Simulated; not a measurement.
# Ir4Nd2, LDA: a self-consistent calculation at fixed positions

Program: an electronic-structure code (development build), plane waves with its own PAW datasets. The cell is a known structure type with other elements put in, then strained and with its atoms displaced. It was generated, and needn't be a real material.

## Input

Lengths are in Å, energies in eV and positions fractional. Keys for the starting density, mixing and convergence are left out.

```yaml
crystal:
  lattice:
    - [-0.019242, 3.877647, 3.869447]
    - [3.849355, 0.01281, 3.837395]
    - [3.848578, 3.844818, 0.013587]
  atoms:
    - { symbol: Ir, position: [0.61517, 0.676978, 0.605157] }
    - { symbol: Ir, position: [0.094536, 0.644482, 0.6469] }
    - { symbol: Ir, position: [0.649127, 0.675707, 0.073738] }
    - { symbol: Ir, position: [0.589212, 0.14164, 0.651432] }
    - { symbol: Nd, position: [0.987103, 0.999223, 0.013168] }
    - { symbol: Nd, position: [0.24054, 0.260345, 0.249676] }
kpoints:
  mp_grid: { grid: [4, 4, 4], shift: [0.0, 0.0, 0.5] }
magnetization:
  spin_polarized: false
scf:
  occupations: { method: gaussian, width: 0.0135 }
  lower_state_search: "off"
hamiltonian:
  pseudopotentials: { kind: paw }
  xc: lda
basis:
  ecutwfc: 420
```

## Result

- Free energy: -60941.6517 eV per cell, -10156.9420 eV per atom (its zero depends on the PAW datasets)
- Energy extrapolated to zero smearing: -60941.6502 eV per cell
- Valence electrons: 96
- k-points at the start of the run: 32
- Spin: not polarised

Electrons near each atom are the smooth valence density's integral over a sphere (radii in Å: Ir 1.40, Nd 1.40). The spheres may overlap, only waves up to 11 Å⁻¹ are summed, and the values aren't ionic charges.

| Atom | Electrons |
|---|---|
| Ir 1 | 16.04 |
| Ir 2 | 16.12 |
| Ir 3 | 16.22 |
| Ir 4 | 16.11 |
| Nd 5 | 11.65 |
| Nd 6 | 11.62 |

Long-wave Fourier components of the smooth valence density, as the integral over the cell of the density times exp(-iG·r), in electrons:

| h k l | d, Å | Re | Im |
|---|---|---|---|
| 1 0 0 | 4.482 | -7.83 | 10.2 |
| 1 1 1 | 4.452 | -10.1 | -7.82 |
| 0 1 0 | 4.432 | -2.61 | 14.2 |
| 0 0 1 | 4.431 | -4.68 | 13.1 |
| 0 1 1 | 3.858 | -2.35 | 0.07 |
| 1 0 1 | 3.855 | 0.30 | -0.52 |
| 1 1 0 | 3.846 | -11.0 | 2.43 |
| 2 1 1 | 2.739 | 10.9 | -0.64 |
| 1 -1 0 | 2.734 | 11.4 | 0.30 |
| 1 0 -1 | 2.731 | 12.0 | 5.33 |
| 1 1 2 | 2.720 | 11.0 | -5.60 |
| 1 2 1 | 2.718 | 11.1 | -0.63 |
| 0 1 -1 | 2.707 | 12.0 | 1.19 |
| 2 0 1 | 2.336 | 9.86 | 18.5 |

This state isn't known to be the ground state. Spin polarisation was switched off, and a magnetic state may lie much lower.
